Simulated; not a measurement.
# F10As2, r2SCAN: a self-consistent calculation at fixed positions

Program: an electronic-structure code (development build), plane waves with its own PAW datasets. The cell is strained, with displaced atoms. It was generated, and needn't be a real material.

## Input

Lengths are in Å, energies in eV and positions fractional. Keys for the starting density, mixing and convergence are left out.

```yaml
crystal:
  lattice:
    - [2.798069, 4.958848, 0.038388]
    - [-2.877684, 5.004814, 0.092907]
    - [-0.060594, 0.084249, 6.380118]
  atoms:
    - { symbol: F, position: [0.318767, 0.375558, 0.009346] }
    - { symbol: F, position: [0.703316, 0.687298, 0.460231] }
    - { symbol: F, position: [0.376742, 0.317606, 0.527778] }
    - { symbol: F, position: [0.643396, 0.68433, 0.00776] }
    - { symbol: F, position: [0.124422, 0.227112, 0.255732] }
    - { symbol: F, position: [0.82642, 0.351886, 0.771991] }
    - { symbol: F, position: [0.671459, 0.16293, 0.268521] }
    - { symbol: F, position: [0.805367, 0.847681, 0.776614] }
    - { symbol: F, position: [0.173708, 0.674953, 0.230315] }
    - { symbol: F, position: [0.300482, 0.841549, 0.765957] }
    - { symbol: As, position: [0.353567, 0.310667, 0.29766] }
    - { symbol: As, position: [0.647531, 0.642668, 0.733765] }
kpoints:
  mp_grid: { grid: [4, 4, 3], shift: [0.5, 0.0, 0.5] }
magnetization:
  spin_polarized: false
scf:
  occupations: { method: fermi_dirac }
  lower_state_search: "off"
hamiltonian:
  pseudopotentials: { kind: paw }
  xc: r2scan
basis:
  ecutwfc: 500
```

## Result

- Free energy: -17818.4563 eV per cell, -1484.8714 eV per atom (its zero depends on the PAW datasets)
- Energy extrapolated to zero smearing: -17818.4563 eV per cell
- Valence electrons: 100
- k-points at the start of the run: 24
- Spin: not polarised

Electrons near each atom are the smooth valence density's integral over a sphere (radii in Å: F 0.96, As 1.40). The spheres may overlap, only waves up to 11 Å⁻¹ are summed, and the values aren't ionic charges.

| Atom | Electrons |
|---|---|
| F 1 | 6.74 |
| F 2 | 6.70 |
| F 3 | 7.07 |
| F 4 | 6.78 |
| F 5 | 6.82 |
| F 6 | 7.06 |
| F 7 | 6.90 |
| F 8 | 6.70 |
| F 9 | 6.70 |
| F 10 | 6.72 |
| As 11 | 18.66 |
| As 12 | 17.58 |

Long-wave Fourier components of the smooth valence density, as the integral over the cell of the density times exp(-iG·r), in electrons:

| h k l | d, Å | Re | Im |
|---|---|---|---|
| 0 0 1 | 6.378 | -1.99 | -0.89 |
| 1 1 0 | 4.980 | -15.4 | 1.30 |
| 0 1 0 | 4.964 | -19.6 | -0.67 |
| 1 0 0 | 4.897 | -20.0 | 1.92 |
| 1 1 1 | 3.976 | 32.3 | 0.17 |
| 0 1 1 | 3.974 | -27.7 | 5.21 |
| 1 0 -1 | 3.891 | 27.9 | 0.93 |
| 1 0 1 | 3.878 | -21.5 | -2.09 |
| 1 1 -1 | 3.876 | -24.3 | -6.98 |
| 0 1 -1 | 3.862 | 26.2 | 5.88 |
| 0 0 2 | 3.189 | -29.1 | 7.98 |
| 1 2 0 | 2.885 | 28.4 | 4.84 |
| 2 1 0 | 2.846 | 27.6 | -6.90 |
| 1 -1 0 | 2.837 | 27.1 | 0.55 |

This state isn't known to be the ground state.
